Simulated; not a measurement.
# Ge4Ti4Ir4, PBE: a self-consistent calculation at fixed positions

Program: an electronic-structure code (development build), plane waves with its own PAW datasets. The cell is a known structure type with other elements put in, then strained and with its atoms displaced. It was generated, and needn't be a real material.

## Input

Lengths are in Å, energies in eV and positions fractional. Keys for the starting density, mixing and convergence are left out.

```yaml
crystal:
  lattice:
    - [6.166243, 0.00504, 0.008067]
    - [0.002983, 3.676883, 0.01171]
    - [0.009155, 0.022455, 7.037053]
  atoms:
    - { symbol: Ge, position: [0.725083, 0.261645, 0.382347] }
    - { symbol: Ge, position: [0.755241, 0.741032, 0.886746] }
    - { symbol: Ge, position: [0.232288, 0.274979, 0.136522] }
    - { symbol: Ge, position: [0.267465, 0.757181, 0.625867] }
    - { symbol: Ti, position: [0.988384, 0.238735, 0.669836] }
    - { symbol: Ti, position: [0.531361, 0.751104, 0.174043] }
    - { symbol: Ti, position: [0.472803, 0.255532, 0.823966] }
    - { symbol: Ti, position: [0.01753, 0.77041, 0.327257] }
    - { symbol: Ir, position: [0.362825, 0.247844, 0.438305] }
    - { symbol: Ir, position: [0.159855, 0.749476, 0.930365] }
    - { symbol: Ir, position: [0.855423, 0.272139, 0.062559] }
    - { symbol: Ir, position: [0.648139, 0.733566, 0.571264] }
kpoints:
  mp_grid: { grid: [3, 5, 3], shift: [0.5, 0.5, 0.0] }
magnetization:
  spin_polarized: false
scf:
  occupations: { method: fermi_dirac }
  lower_state_search: "off"
hamiltonian:
  pseudopotentials: { kind: paw }
  xc: pbe
basis:
  ecutwfc: 420
```

## Result

- Free energy: -74923.9780 eV per cell, -6243.6648 eV per atom (its zero depends on the PAW datasets)
- Energy extrapolated to zero smearing: -74923.8467 eV per cell
- Valence electrons: 172
- k-points at the start of the run: 23
- Spin: not polarised

Electrons near each atom are the smooth valence density's integral over a sphere (radii in Å: Ge 1.40, Ti 1.40, Ir 1.40). The spheres may overlap, only waves up to 11 Å⁻¹ are summed, and the values aren't ionic charges.

| Atom | Electrons |
|---|---|
| Ge 1 | 14.35 |
| Ge 2 | 14.26 |
| Ge 3 | 14.17 |
| Ge 4 | 14.38 |
| Ti 5 | 11.20 |
| Ti 6 | 11.29 |
| Ti 7 | 11.30 |
| Ti 8 | 11.22 |
| Ir 9 | 16.73 |
| Ir 10 | 16.59 |
| Ir 11 | 16.64 |
| Ir 12 | 16.68 |

Long-wave Fourier components of the smooth valence density, as its integral over the cell times exp(-iG·r), in electrons:

| h k l | d, Å | Re | Im |
|---|---|---|---|
| 0 0 1 | 7.037 | -0.81 | 0.59 |
| 1 0 0 | 6.166 | -2.71 | -0.31 |
| 1 0 1 | 4.644 | 16.9 | -0.42 |
| 1 0 -1 | 4.632 | 13.8 | 1.26 |
| 0 1 0 | 3.677 | -3.90 | 0.16 |
| 0 0 2 | 3.518 | 13.0 | -0.56 |
| 0 1 1 | 3.267 | -20.8 | 2.91 |
| 0 1 -1 | 3.250 | 15.4 | 0.95 |
| 1 1 0 | 3.160 | 0.54 | -2.83 |
| 1 -1 0 | 3.156 | 1.96 | -1.79 |
| 2 0 0 | 3.083 | -21.2 | -2.36 |
| 1 0 2 | 3.059 | -11.6 | 2.28 |
| 1 0 -2 | 3.053 | 10.9 | 5.15 |
| 1 1 1 | 2.890 | -0.49 | 0.85 |

This state isn't known to be the ground state.
